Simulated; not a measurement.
# As2Li6, PBE: a self-consistent calculation at fixed positions

Program: an electronic-structure code (development build), plane waves with its own PAW datasets. The cell is a slab in vacuum. It was generated, and needn't be a real material.

## Input

Lengths are in Å, energies in eV and positions fractional. Keys for the starting density, mixing and convergence are left out.

```yaml
crystal:
  lattice:
    - [4.381161, 0.0, 0.0]
    - [0.055483, -7.806849, 0.0]
    - [0.0, 0.0, 13.509967]
  atoms:
    - { symbol: As, position: [0.412812, 0.253058, 0.043983] }
    - { symbol: As, position: [0.934209, 0.764994, 0.135027] }
    - { symbol: Li, position: [0.424082, 0.281777, 0.225799] }
    - { symbol: Li, position: [0.421082, 0.782691, 0.227254] }
    - { symbol: Li, position: [0.412227, 0.602712, 0.046874] }
    - { symbol: Li, position: [0.921257, 0.10296, 0.133802] }
    - { symbol: Li, position: [0.402057, 0.909527, 0.040968] }
    - { symbol: Li, position: [0.92813, 0.412469, 0.13894] }
kpoints:
  mp_grid: { grid: [4, 3, 1], shift: [0.0, 0.0, 0.0] }
magnetization:
  spin_polarized: false
scf:
  occupations: { method: fermi_dirac }
  lower_state_search: "off"
hamiltonian:
  pseudopotentials: { kind: paw }
  xc: pbe
basis:
  ecutwfc: 420
```

## Result

- Free energy: -10942.3699 eV per cell, -1367.7962 eV per atom (its zero depends on the PAW datasets)
- Energy extrapolated to zero smearing: -10942.3405 eV per cell
- Valence electrons: 48
- k-points at the start of the run: 7
- Spin: not polarised

Electrons near each atom are the smooth valence density's integral over a sphere (radii in Å: As 1.40, Li 1.40). The spheres may overlap, only waves up to 11 Å⁻¹ are summed, and the values aren't ionic charges.

| Atom | Electrons |
|---|---|
| As 1 | 13.92 |
| As 2 | 14.04 |
| Li 3 | 2.56 |
| Li 4 | 2.61 |
| Li 5 | 2.57 |
| Li 6 | 2.68 |
| Li 7 | 2.60 |
| Li 8 | 2.65 |

Long-wave Fourier components of the smooth valence density, as its integral over the cell times exp(-iG·r), in electrons:

| h k l | d, Å | Re | Im |
|---|---|---|---|
| 0 0 1 | 13.510 | 34.2 | -26.6 |
| 0 1 0 | 7.807 | 1.05 | -0.08 |
| 0 1 1 | 6.759 | 6.04 | -4.21 |
| 0 1 -1 | 6.759 | -4.67 | -2.71 |
| 0 0 2 | 6.755 | 8.79 | -30.7 |
| 0 1 2 | 5.108 | 4.70 | -11.1 |
| 0 1 -2 | 5.108 | -4.90 | -9.30 |
| 0 0 3 | 4.503 | -5.07 | -18.2 |
| 1 0 0 | 4.381 | -2.50 | -3.78 |
| 1 0 1 | 4.167 | -3.24 | -7.92 |
| 1 0 -1 | 4.167 | -4.88 | -0.32 |
| 0 2 0 | 3.903 | -24.1 | 3.97 |
| 0 1 3 | 3.901 | -2.34 | -14.3 |
| 0 1 -3 | 3.901 | 0.99 | -13.4 |

This state isn't known to be the ground state.
